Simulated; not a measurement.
# Fe2Se8Mo6, PBEsol: a self-consistent calculation at fixed positions

Program: an electronic-structure code (development build), plane waves with its own PAW datasets. The cell is disordered. It was generated, and needn't be a real material.

## Input

Lengths are in Å, energies in eV and positions fractional. Keys for the starting density, mixing and convergence are left out.

```yaml
crystal:
  lattice:
    - [6.946113, 0.243819, 0.528959]
    - [0.79968, 6.163581, 1.171161]
    - [-0.601899, -0.778159, 7.229905]
  atoms:
    - { symbol: Fe, position: [0.363154, 0.479228, 0.081039] }
    - { symbol: Fe, position: [0.208474, 0.345108, 0.780132] }
    - { symbol: Se, position: [0.323949, 0.887596, 0.022335] }
    - { symbol: Se, position: [0.826863, 0.406588, 0.788736] }
    - { symbol: Se, position: [0.59289, 0.134368, 0.681692] }
    - { symbol: Se, position: [0.872186, 0.710233, 0.555471] }
    - { symbol: Se, position: [0.513067, 0.538549, 0.609262] }
    - { symbol: Se, position: [0.031737, 0.856838, 0.254009] }
    - { symbol: Se, position: [0.979452, 0.028721, 0.908795] }
    - { symbol: Se, position: [0.195569, 0.521485, 0.443441] }
    - { symbol: Mo, position: [0.965592, 0.454383, 0.134314] }
    - { symbol: Mo, position: [0.914504, 0.188929, 0.478048] }
    - { symbol: Mo, position: [0.685199, 0.144175, 0.142789] }
    - { symbol: Mo, position: [0.262135, 0.911085, 0.660812] }
    - { symbol: Mo, position: [0.30373, 0.12781, 0.309693] }
    - { symbol: Mo, position: [0.607578, 0.711256, 0.273811] }
kpoints:
  mp_grid: { grid: [3, 3, 3], shift: [0.5, 0.5, 0.0] }
magnetization:
  spin_polarized: false
scf:
  occupations: { method: fermi_dirac }
  lower_state_search: "off"
hamiltonian:
  pseudopotentials: { kind: paw }
  xc: pbesol
basis:
  ecutwfc: 420
```

## Result

- Free energy: -81660.0067 eV per cell, -5103.7504 eV per atom (its zero depends on the PAW datasets)
- Energy extrapolated to zero smearing: -81659.6295 eV per cell
- Valence electrons: 244
- k-points at the start of the run: 14
- Spin: not polarised

Electrons near each atom are the smooth valence density's integral over a sphere (radii in Å: Fe 1.40, Se 1.40, Mo 1.40). The spheres may overlap, only waves up to 11 Å⁻¹ are summed, and the values aren't ionic charges.

| Atom | Electrons |
|---|---|
| Fe 1 | 15.38 |
| Fe 2 | 15.30 |
| Se 3 | 15.15 |
| Se 4 | 15.21 |
| Se 5 | 14.93 |
| Se 6 | 15.04 |
| Se 7 | 15.14 |
| Se 8 | 15.16 |
| Se 9 | 15.12 |
| Se 10 | 15.18 |
| Mo 11 | 12.34 |
| Mo 12 | 12.37 |
| Mo 13 | 12.29 |
| Mo 14 | 12.38 |
| Mo 15 | 12.41 |
| Mo 16 | 12.32 |

Long-wave Fourier components of the smooth valence density, as its integral over the cell times exp(-iG·r), in electrons:

| h k l | d, Å | Re | Im |
|---|---|---|---|
| 0 0 1 | 7.277 | -8.51 | 1.42 |
| 1 0 0 | 6.862 | 14.5 | -16.7 |
| 0 1 0 | 6.212 | -6.88 | -10.0 |
| 1 1 0 | 5.068 | 14.3 | 0.04 |
| 1 0 -1 | 5.051 | 6.70 | -6.62 |
| 1 0 1 | 4.936 | -7.97 | -12.7 |
| 0 1 1 | 4.902 | 34.7 | -16.3 |
| 0 1 -1 | 4.565 | -8.86 | -4.77 |
| 1 -1 0 | 4.249 | -0.02 | 1.73 |
| 1 1 1 | 4.243 | 23.6 | -5.88 |
| 1 1 -1 | 4.080 | 2.29 | -12.9 |
| 1 -1 -1 | 3.776 | -13.2 | 10.1 |
| 0 0 2 | 3.639 | -12.2 | -27.7 |
| 1 -1 1 | 3.572 | -5.69 | -0.10 |

This state isn't known to be the ground state.
